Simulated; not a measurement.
# Ge2Y2Au2, a composed functional: a self-consistent calculation at fixed positions

Program: an electronic-structure code (development build), plane waves with its own PAW datasets. The cell is a known structure type with other elements put in, then strained and with its atoms displaced. It was generated, and needn't be a real material.

## Input

Lengths are in Å, energies in eV and positions fractional. Keys for the starting density, mixing and convergence are left out.

```yaml
crystal:
  lattice:
    - [4.398098, 0.028802, -0.046165]
    - [-2.174105, 3.830969, -0.007875]
    - [-0.08124, -0.062907, 7.571638]
  atoms:
    - { symbol: Ge, position: [0.32566, 0.649548, 0.785874] }
    - { symbol: Ge, position: [0.659317, 0.381763, 0.274329] }
    - { symbol: "Y", position: [0.958658, 0.964048, 0.033353] }
    - { symbol: "Y", position: [0.058246, 0.975149, 0.528608] }
    - { symbol: Au, position: [0.352689, 0.719157, 0.226831] }
    - { symbol: Au, position: [0.682475, 0.365683, 0.731237] }
kpoints:
  mp_grid: { grid: [5, 5, 3], shift: [0.5, 0.0, 0.0] }
magnetization:
  spin_polarized: false
scf:
  occupations: { method: fermi_dirac }
  lower_state_search: "off"
hamiltonian:
  pseudopotentials: { kind: paw }
  xc: { exchange: r2scan, correlation: pbe }
basis:
  ecutwfc: 500
```

## Result

- Free energy: -42651.0674 eV per cell, -7108.5112 eV per atom (its zero depends on the PAW datasets)
- Energy extrapolated to zero smearing: -42651.0480 eV per cell
- Valence electrons: 88
- k-points at the start of the run: 38
- Spin: not polarised

Electrons near each atom are the smooth valence density's integral over a sphere (radii in Å: Ge 1.40, Y 1.40, Au 1.40). The spheres may overlap, only waves up to 11 Å⁻¹ are summed, and the values aren't ionic charges.

| Atom | Electrons |
|---|---|
| Ge 1 | 13.20 |
| Ge 2 | 13.21 |
| Y 3 | 8.84 |
| Y 4 | 8.82 |
| Au 5 | 18.13 |
| Au 6 | 18.09 |

Long-wave Fourier components of the smooth valence density, as the integral over the cell of the density times exp(-iG·r), in electrons:

| h k l | d, Å | Re | Im |
|---|---|---|---|
| 0 0 1 | 7.570 | 1.36 | -0.39 |
| 0 1 0 | 3.845 | -13.7 | 7.33 |
| 1 0 0 | 3.838 | -12.7 | 0.41 |
| 1 -1 0 | 3.796 | -9.57 | -6.50 |
| 0 0 2 | 3.785 | -34.9 | -4.25 |
| 1 0 -1 | 3.460 | 3.14 | -5.88 |
| 0 1 -1 | 3.450 | -6.95 | 11.1 |
| 1 -1 -1 | 3.407 | -3.35 | 9.40 |
| 0 1 1 | 3.406 | 7.59 | 1.72 |
| 1 0 1 | 3.387 | -4.12 | 0.38 |
| 1 -1 1 | 3.380 | 1.98 | 9.83 |
| 1 0 -2 | 2.731 | 26.1 | 2.06 |
| 0 1 -2 | 2.719 | 27.9 | 4.16 |
| 1 -1 -2 | 2.694 | 25.5 | 3.59 |

This state isn't known to be the ground state.
